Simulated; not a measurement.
# Pd2Hf4, PBE: a self-consistent calculation at fixed positions

Program: an electronic-structure code (development build), plane waves with its own PAW datasets. The cell is a crystal's, with a point defect. It was generated, and needn't be a real material.

## Input

Lengths are in Å, energies in eV and positions fractional. Keys for the starting density, mixing and convergence are left out.

```yaml
crystal:
  lattice:
    - [0.017069, 6.463091, 0.235713]
    - [3.151056, 0.008535, 0.038155]
    - [1.514887, 1.419547, -5.79314]
  atoms:
    - { symbol: Pd, position: [0.994589, 0.940357, 0.047168] }
    - { symbol: Hf, position: [0.500225, 0.881324, 0.955136] }
    - { symbol: Hf, position: [0.128414, 0.407652, 0.323258] }
    - { symbol: Pd, position: [0.684485, 0.364694, 0.333695] }
    - { symbol: Hf, position: [0.287506, 0.724592, 0.642441] }
    - { symbol: Hf, position: [0.851003, 0.677668, 0.653172] }
kpoints:
  mp_grid: { grid: [3, 6, 3], shift: [0.0, 0.5, 0.5] }
magnetization:
  spin_polarized: false
scf:
  occupations: { method: gaussian, width: 0.0355 }
  lower_state_search: "off"
hamiltonian:
  pseudopotentials: { kind: paw }
  xc: pbe
basis:
  ecutwfc: 420
```

## Result

- Free energy: -76830.4093 eV per cell, -12805.0682 eV per atom (its zero depends on the PAW datasets)
- Energy extrapolated to zero smearing: -76830.4080 eV per cell
- Valence electrons: 140
- k-points at the start of the run: 27
- Spin: not polarised

Electrons near each atom are the smooth valence density's integral over a sphere (radii in Å: Pd 1.40, Hf 1.40). The spheres may overlap, only waves up to 11 Å⁻¹ are summed, and the values aren't ionic charges.

| Atom | Electrons |
|---|---|
| Pd 1 | 17.44 |
| Hf 2 | 24.02 |
| Hf 3 | 24.42 |
| Pd 4 | 17.25 |
| Hf 5 | 24.18 |
| Hf 6 | 24.17 |

Long-wave Fourier components of the smooth valence density, as its integral over the cell times exp(-iG·r), in electrons:

| h k l | d, Å | Re | Im |
|---|---|---|---|
| 1 0 0 | 6.335 | 10.9 | -5.39 |
| 0 0 1 | 5.859 | -8.51 | 4.19 |
| 1 0 1 | 4.811 | -14.3 | -8.33 |
| 1 0 -1 | 3.926 | -13.5 | 14.9 |
| 2 0 0 | 3.168 | -0.32 | -0.89 |
| 0 1 0 | 3.060 | -9.17 | 30.9 |
| 2 0 1 | 3.055 | 2.27 | -9.10 |
| 0 1 1 | 3.025 | -5.27 | 16.1 |
| 0 0 2 | 2.929 | -1.71 | -6.44 |
| 1 0 2 | 2.889 | -14.6 | -14.2 |
| 1 -1 0 | 2.803 | -17.1 | 5.57 |
| 1 1 1 | 2.798 | 2.24 | -8.82 |
| 1 1 0 | 2.711 | -7.44 | -4.58 |
| 1 -1 -1 | 2.667 | -1.79 | 14.1 |

This state isn't known to be the ground state.
